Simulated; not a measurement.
# Fe, a composed functional: a self-consistent calculation at fixed positions

Program: an electronic-structure code (development build), plane waves with its own PAW datasets. The system is an isolated atom, molecule or cluster in a periodic box.

## Input

Lengths are in Å, energies in eV and positions fractional. Keys for the starting density, mixing and convergence are left out.

```yaml
crystal:
  lattice:
    - [9.867612, 0.0, 0.0]
    - [0.0, 9.846339, 0.0]
    - [0.0, 0.0, 9.651352]
  atoms:
    - { symbol: Fe, position: [0.5, 0.5, 0.5], spin: 4.0 }
kpoints:
  mp_grid: { grid: [1, 1, 1], shift: [0, 0, 0] }
magnetization:
  spin_polarized: true
scf:
  occupations: { method: gaussian, width: 0.1101 }
hamiltonian:
  pseudopotentials: { kind: paw }
  xc: { exchange: pbe, correlation: pbe, exx: { coeff: 0.335 } }
basis:
  ecutwfc: 420
```

## Result

- Free energy: -4476.0099 eV per cell, -4476.0099 eV per atom (its zero depends on the PAW datasets)
- Energy extrapolated to zero smearing: -4476.0099 eV per cell
- Valence electrons: 16
- k-points at the start of the run: 1
- Spin: collinear
- Total spin moment of the cell: about 4.0 μB

Electrons near each atom are the smooth valence density's integral over a sphere (radii in Å: Fe 1.40). The spheres may overlap, only waves up to 11 Å⁻¹ are summed, and the values aren't ionic charges. The spin moments are the program's own, from other spheres that don't overlap.

| Atom | Electrons | Spin moment, μB |
|---|---|---|
| Fe 1 | 14.59 | 4.00 |

Long-wave Fourier components of the smooth valence density, as its integral over the cell times exp(-iG·r), in electrons:

| h k l | d, Å | Re | Im |
|---|---|---|---|
| 1 0 0 | 9.868 | -15.3 | 0.00 |
| 0 1 0 | 9.846 | -15.3 | 0.00 |
| 0 0 1 | 9.651 | -15.3 | 0.00 |
| 1 1 0 | 6.970 | 14.7 | 0.00 |
| 1 -1 0 | 6.970 | 14.7 | 0.00 |
| 1 0 1 | 6.900 | 14.7 | 0.00 |
| 1 0 -1 | 6.900 | 14.7 | 0.00 |
| 0 1 1 | 6.892 | 14.7 | 0.00 |
| 0 1 -1 | 6.892 | 14.7 | 0.00 |
| 1 1 1 | 5.651 | -14.1 | 0.00 |
| 1 1 -1 | 5.651 | -14.1 | 0.00 |
| 1 -1 1 | 5.651 | -14.1 | 0.00 |
| 1 -1 -1 | 5.651 | -14.1 | 0.00 |
| 2 0 0 | 4.934 | 13.7 | 0.00 |

This state isn't known to be the ground state.
